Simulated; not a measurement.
# O8Sr4Tm2, r2SCAN: a self-consistent calculation at fixed positions

Program: an electronic-structure code (development build), plane waves with its own PAW datasets. The cell is a known structure type with other elements put in, at an estimated volume. It was generated, and needn't be a real material.

## Input

Lengths are in Å, energies in eV and positions fractional. Keys for the starting density, mixing and convergence are left out.

```yaml
crystal:
  lattice:
    - [6.118415, 0.0, 0.0]
    - [0.0, 10.271757, 0.0]
    - [0.0, 0.0, 3.586462]
  atoms:
    - { symbol: O, position: [0.355, 0.3089, 0.0] }
    - { symbol: O, position: [0.645, 0.6911, 0.0] }
    - { symbol: O, position: [0.855, 0.1911, 0.0] }
    - { symbol: O, position: [0.145, 0.8089, 0.0] }
    - { symbol: Sr, position: [0.0643, 0.32083, 0.5] }
    - { symbol: Sr, position: [0.9357, 0.67917, 0.5] }
    - { symbol: Sr, position: [0.5643, 0.17917, 0.5] }
    - { symbol: Sr, position: [0.4357, 0.82083, 0.5] }
    - { symbol: Tm, position: [0.0, 0.0, 0.0] }
    - { symbol: Tm, position: [0.5, 0.5, 0.0] }
    - { symbol: O, position: [0.2291, 0.0469, 0.5] }
    - { symbol: O, position: [0.7709, 0.9531, 0.5] }
    - { symbol: O, position: [0.7291, 0.4531, 0.5] }
    - { symbol: O, position: [0.2709, 0.5469, 0.5] }
kpoints:
  mp_grid: { grid: [3, 2, 5], shift: [0.0, 0.0, 0.5] }
magnetization:
  spin_polarized: false
scf:
  occupations: { method: cold, width: 0.0387 }
  lower_state_search: standard
hamiltonian:
  pseudopotentials: { kind: paw }
  xc: r2scan
basis:
  ecutwfc: 500
```

## Result

- Free energy: -44632.6914 eV per cell, -3188.0494 eV per atom (its zero depends on the PAW datasets)
- Energy extrapolated to zero smearing: -44632.6918 eV per cell
- Valence electrons: 134
- k-points at the start of the run: 12
- Spin: not polarised

Electrons near each atom are the smooth valence density's integral over a sphere (radii in Å: O 0.95, Sr 1.40, Tm 1.40). The spheres may overlap, only waves up to 11 Å⁻¹ are summed, and the values aren't ionic charges.

| Atom | Electrons |
|---|---|
| O 1 | 5.66 |
| O 2 | 5.66 |
| O 3 | 5.66 |
| O 4 | 5.66 |
| Sr 5 | 8.13 |
| Sr 6 | 8.13 |
| Sr 7 | 8.13 |
| Sr 8 | 8.13 |
| Tm 9 | 20.97 |
| Tm 10 | 20.97 |
| O 11 | 5.62 |
| O 12 | 5.62 |
| O 13 | 5.62 |
| O 14 | 5.62 |

Long-wave Fourier components of the smooth valence density, as its integral over the cell times exp(-iG·r), in electrons:

| h k l | d, Å | Re | Im |
|---|---|---|---|
| 1 1 0 | 5.256 | 35.6 | 0.00 |
| 1 -1 0 | 5.256 | 35.6 | 0.00 |
| 0 2 0 | 5.136 | 22.7 | 0.00 |
| 1 2 0 | 3.934 | 7.12 | 0.00 |
| 1 -2 0 | 3.934 | -7.12 | 0.00 |
| 0 0 1 | 3.587 | 11.6 | 0.00 |
| 2 0 0 | 3.059 | 22.2 | 0.00 |
| 1 3 0 | 2.988 | 39.3 | 0.00 |
| 1 -3 0 | 2.988 | 39.3 | 0.00 |
| 1 1 1 | 2.963 | 40.2 | 0.00 |
| 1 1 -1 | 2.963 | 40.2 | 0.00 |
| 1 -1 1 | 2.963 | 40.2 | 0.00 |
| 1 -1 -1 | 2.963 | 40.2 | 0.00 |
| 0 2 1 | 2.941 | 14.0 | 0.00 |

This state isn't known to be the ground state.
